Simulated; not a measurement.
# Ba2Er4Co2O10, LDA: a self-consistent calculation at fixed positions

Program: an electronic-structure code (development build), plane waves with its own PAW datasets. The cell is strained, with displaced atoms. It was generated, and needn't be a real material.

## Input

Lengths are in Å, energies in eV and positions fractional. Keys for the starting density, mixing and convergence are left out.

```yaml
crystal:
  lattice:
    - [-0.079743, 5.594043, -0.099659]
    - [7.662784, -0.10321, -0.214859]
    - [2.040119, 2.86985, -5.992719]
  atoms:
    - { symbol: Ba, position: [0.010025, 0.987168, 0.974868] }
    - { symbol: Ba, position: [0.024518, 0.506362, 0.989035] }
    - { symbol: Er, position: [0.69919, 0.110258, 0.598786] }
    - { symbol: Er, position: [0.734202, 0.598802, 0.575093] }
    - { symbol: Er, position: [0.263503, 0.387311, 0.432057] }
    - { symbol: Er, position: [0.313524, 0.891143, 0.405977] }
    - { symbol: Co, position: [0.499872, 0.232094, 0.027597] }
    - { symbol: Co, position: [0.491847, 0.743625, 0.017033] }
    - { symbol: O, position: [0.492779, 0.964829, 0.010541] }
    - { symbol: O, position: [0.502988, 0.512737, 0.010364] }
    - { symbol: O, position: [0.120887, 0.18455, 0.315297] }
    - { symbol: O, position: [0.107903, 0.680546, 0.27956] }
    - { symbol: O, position: [0.569552, 0.16247, 0.320087] }
    - { symbol: O, position: [0.607421, 0.695918, 0.298674] }
    - { symbol: O, position: [0.908044, 0.309291, 0.69455] }
    - { symbol: O, position: [0.883263, 0.829903, 0.682587] }
    - { symbol: O, position: [0.389348, 0.320128, 0.725895] }
    - { symbol: O, position: [0.423639, 0.822022, 0.698267] }
kpoints:
  mp_grid: { grid: [4, 3, 3], shift: [0.0, 0.5, 0.0] }
magnetization:
  spin_polarized: false
scf:
  occupations: { method: fermi_dirac }
  lower_state_search: "off"
hamiltonian:
  pseudopotentials: { kind: paw }
  xc: lda
basis:
  ecutwfc: 420
```

## Result

- Free energy: -74702.5964 eV per cell, -4150.1442 eV per atom (its zero depends on the PAW datasets)
- Energy extrapolated to zero smearing: -74701.3408 eV per cell
- Valence electrons: 202
- k-points at the start of the run: 19
- Spin: not polarised

Electrons near each atom are the smooth valence density's integral over a sphere (radii in Å: Ba 1.40, Er 1.40, Co 1.39, O 0.95). The spheres may overlap, only waves up to 11 Å⁻¹ are summed, and the values aren't ionic charges.

| Atom | Electrons |
|---|---|
| Ba 1 | 7.38 |
| Ba 2 | 7.36 |
| Er 3 | 20.15 |
| Er 4 | 20.16 |
| Er 5 | 20.37 |
| Er 6 | 20.17 |
| Co 7 | 16.50 |
| Co 8 | 17.77 |
| O 9 | 5.76 |
| O 10 | 5.66 |
| O 11 | 5.60 |
| O 12 | 5.63 |
| O 13 | 5.59 |
| O 14 | 5.59 |
| O 15 | 5.69 |
| O 16 | 5.58 |
| O 17 | 5.56 |
| O 18 | 5.57 |

Long-wave Fourier components of the smooth valence density, as its integral over the cell times exp(-iG·r), in electrons:

| h k l | d, Å | Re | Im |
|---|---|---|---|
| 0 1 0 | 7.158 | 2.15 | 1.37 |
| 0 0 1 | 5.879 | -24.4 | -1.98 |
| 0 1 1 | 5.638 | 5.90 | 4.05 |
| 1 0 1 | 5.120 | -51.4 | 3.66 |
| 1 0 0 | 4.980 | -45.7 | -2.70 |
| 1 -1 0 | 4.497 | -6.54 | 3.26 |
| 1 1 1 | 4.424 | 4.56 | 4.63 |
| 1 -1 1 | 3.945 | -1.07 | 1.97 |
| 0 1 -1 | 3.909 | -2.41 | 4.38 |
| 1 1 0 | 3.773 | -11.3 | -1.94 |
| 0 2 1 | 3.700 | -9.77 | 2.25 |
| 0 2 0 | 3.579 | -19.7 | -1.44 |
| 1 1 2 | 3.337 | 3.40 | -5.18 |
| 1 -1 -1 | 3.288 | 2.79 | -1.63 |

This state isn't known to be the ground state.
